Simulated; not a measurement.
# HfGe6Be6, r2SCAN: a self-consistent calculation at fixed positions

Program: an electronic-structure code (development build), plane waves with its own PAW datasets. The cell is a known structure type with other elements put in, then strained and with its atoms displaced. It was generated, and needn't be a real material.

## Input

Lengths are in Å, energies in eV and positions fractional. Keys for the starting density, mixing and convergence are left out.

```yaml
crystal:
  lattice:
    - [4.614336, 0.108589, 0.000742]
    - [-2.213127, 4.215445, 0.00906]
    - [0.001184, 0.017369, 7.857288]
  atoms:
    - { symbol: Hf, position: [0.011822, 0.004958, 0.999939] }
    - { symbol: Ge, position: [0.330285, 0.661892, 0.496052] }
    - { symbol: Ge, position: [0.666537, 0.322264, 0.501798] }
    - { symbol: Ge, position: [0.35488, 0.676693, 0.992596] }
    - { symbol: Ge, position: [0.648049, 0.343282, 0.998741] }
    - { symbol: Ge, position: [0.020705, 0.014638, 0.348096] }
    - { symbol: Ge, position: [0.98531, 0.003543, 0.654683] }
    - { symbol: Be, position: [0.496166, 0.00325, 0.24084] }
    - { symbol: Be, position: [0.505507, 0.49781, 0.24646] }
    - { symbol: Be, position: [0.995516, 0.490477, 0.250808] }
    - { symbol: Be, position: [0.000351, 0.507157, 0.750425] }
    - { symbol: Be, position: [0.503795, 0.50066, 0.754968] }
    - { symbol: Be, position: [0.492825, 0.012336, 0.751819] }
kpoints:
  mp_grid: { grid: [4, 4, 3], shift: [0.0, 0.0, 0.0] }
magnetization:
  spin_polarized: false
scf:
  occupations: { method: fermi_dirac }
  lower_state_search: "off"
hamiltonian:
  pseudopotentials: { kind: paw }
  xc: r2scan
basis:
  ecutwfc: 500
```

## Result

- Free energy: -42105.1079 eV per cell, -3238.8545 eV per atom (its zero depends on the PAW datasets)
- Energy extrapolated to zero smearing: -42105.0607 eV per cell
- Valence electrons: 122
- k-points at the start of the run: 26
- Spin: not polarised

Electrons near each atom are the smooth valence density's integral over a sphere (radii in Å: Hf 1.40, Ge 1.40, Be 1.31). The spheres may overlap, only waves up to 11 Å⁻¹ are summed, and the values aren't ionic charges.

| Atom | Electrons |
|---|---|
| Hf 1 | 24.24 |
| Ge 2 | 13.25 |
| Ge 3 | 13.27 |
| Ge 4 | 13.54 |
| Ge 5 | 13.56 |
| Ge 6 | 13.27 |
| Ge 7 | 13.31 |
| Be 8 | 2.19 |
| Be 9 | 2.25 |
| Be 10 | 2.18 |
| Be 11 | 2.21 |
| Be 12 | 2.29 |
| Be 13 | 2.23 |

Long-wave Fourier components of the smooth valence density, as its integral over the cell times exp(-iG·r), in electrons:

| h k l | d, Å | Re | Im |
|---|---|---|---|
| 0 0 1 | 7.857 | 9.53 | 0.68 |
| 0 1 0 | 4.266 | 19.1 | -1.92 |
| 1 0 0 | 4.136 | 16.1 | -1.94 |
| 1 -1 0 | 3.981 | 20.2 | -0.30 |
| 0 0 2 | 3.929 | 50.8 | 1.60 |
| 0 1 1 | 3.756 | 6.36 | 1.25 |
| 0 1 -1 | 3.742 | 7.78 | 1.32 |
| 1 0 1 | 3.663 | 2.85 | -1.12 |
| 1 0 -1 | 3.656 | 6.66 | -0.84 |
| 1 -1 -1 | 3.554 | 11.4 | -2.07 |
| 1 -1 1 | 3.549 | 8.82 | -2.29 |
| 0 1 2 | 2.896 | -7.80 | -0.60 |
| 0 1 -2 | 2.884 | -6.53 | 0.65 |
| 1 0 2 | 2.852 | -6.26 | -1.74 |

This state isn't known to be the ground state.
